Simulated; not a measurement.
# Ni2Tb4As4, r2SCAN: a self-consistent calculation at fixed positions

Program: an electronic-structure code (development build), plane waves with its own PAW datasets. The cell is a known structure type with other elements put in, at an estimated volume. It was generated, and needn't be a real material.

## Input

Lengths are in Å, energies in eV and positions fractional. Keys for the starting density, mixing and convergence are left out.

```yaml
crystal:
  lattice:
    - [4.109957, 0.0, 0.0]
    - [-2.054979, 3.55933, 0.0]
    - [0.0, 0.0, 13.829343]
  atoms:
    - { symbol: Ni, position: [0.0, 0.0, 0.25] }
    - { symbol: Ni, position: [0.0, 0.0, 0.75] }
    - { symbol: Tb, position: [0.3333, 0.6667, 0.61764] }
    - { symbol: Tb, position: [0.6666, 0.3333, 0.11764] }
    - { symbol: Tb, position: [0.3333, 0.6667, 0.88236] }
    - { symbol: Tb, position: [0.6667, 0.3334, 0.38236] }
    - { symbol: As, position: [0.0, 0.0, 0.0] }
    - { symbol: As, position: [0.0, 0.0, 0.5] }
    - { symbol: As, position: [0.3333, 0.6667, 0.25] }
    - { symbol: As, position: [0.6666, 0.3333, 0.75] }
kpoints:
  mp_grid: { grid: [5, 5, 2], shift: [0.0, 0.0, 0.5] }
magnetization:
  spin_polarized: false
scf:
  occupations: { method: fermi_dirac, width: 0.0146 }
  lower_state_search: standard
hamiltonian:
  pseudopotentials: { kind: paw }
  xc: r2scan
basis:
  ecutwfc: 500
```

## Result

- Free energy: -70967.3672 eV per cell, -7096.7367 eV per atom (its zero depends on the PAW datasets)
- Energy extrapolated to zero smearing: -70967.3662 eV per cell
- Valence electrons: 172
- k-points at the start of the run: 25
- Spin: not polarised

Electrons near each atom are the smooth valence density's integral over a sphere (radii in Å: Ni 1.38, Tb 1.40, As 1.40). The spheres may overlap, only waves up to 11 Å⁻¹ are summed, and the values aren't ionic charges.

| Atom | Electrons |
|---|---|
| Ni 1 | 17.88 |
| Ni 2 | 17.88 |
| Tb 3 | 16.80 |
| Tb 4 | 16.80 |
| Tb 5 | 16.80 |
| Tb 6 | 16.80 |
| As 7 | 14.35 |
| As 8 | 14.35 |
| As 9 | 14.46 |
| As 10 | 14.46 |

Long-wave Fourier components of the smooth valence density, as its integral over the cell times exp(-iG·r), in electrons:

| h k l | d, Å | Re | Im |
|---|---|---|---|
| 0 0 2 | 6.915 | -27.6 | 0.00 |
| 0 1 0 | 3.559 | 14.8 | 0.00 |
| 1 -1 0 | 3.559 | 14.7 | -0.01 |
| 1 0 0 | 3.559 | 14.8 | -0.01 |
| 0 0 4 | 3.457 | 23.0 | 0.00 |
| 0 1 1 | 3.447 | -10.7 | 0.00 |
| 0 1 -1 | 3.447 | 10.7 | -0.01 |
| 1 -1 1 | 3.447 | -10.7 | 0.00 |
| 1 -1 -1 | 3.447 | 10.7 | 0.00 |
| 1 0 1 | 3.447 | 10.7 | 0.00 |
| 1 0 -1 | 3.447 | -10.7 | 0.00 |
| 0 1 2 | 3.165 | 1.26 | -0.01 |
| 0 1 -2 | 3.165 | 1.27 | 0.01 |
| 1 -1 2 | 3.165 | 1.27 | 0.00 |

This state isn't known to be the ground state.
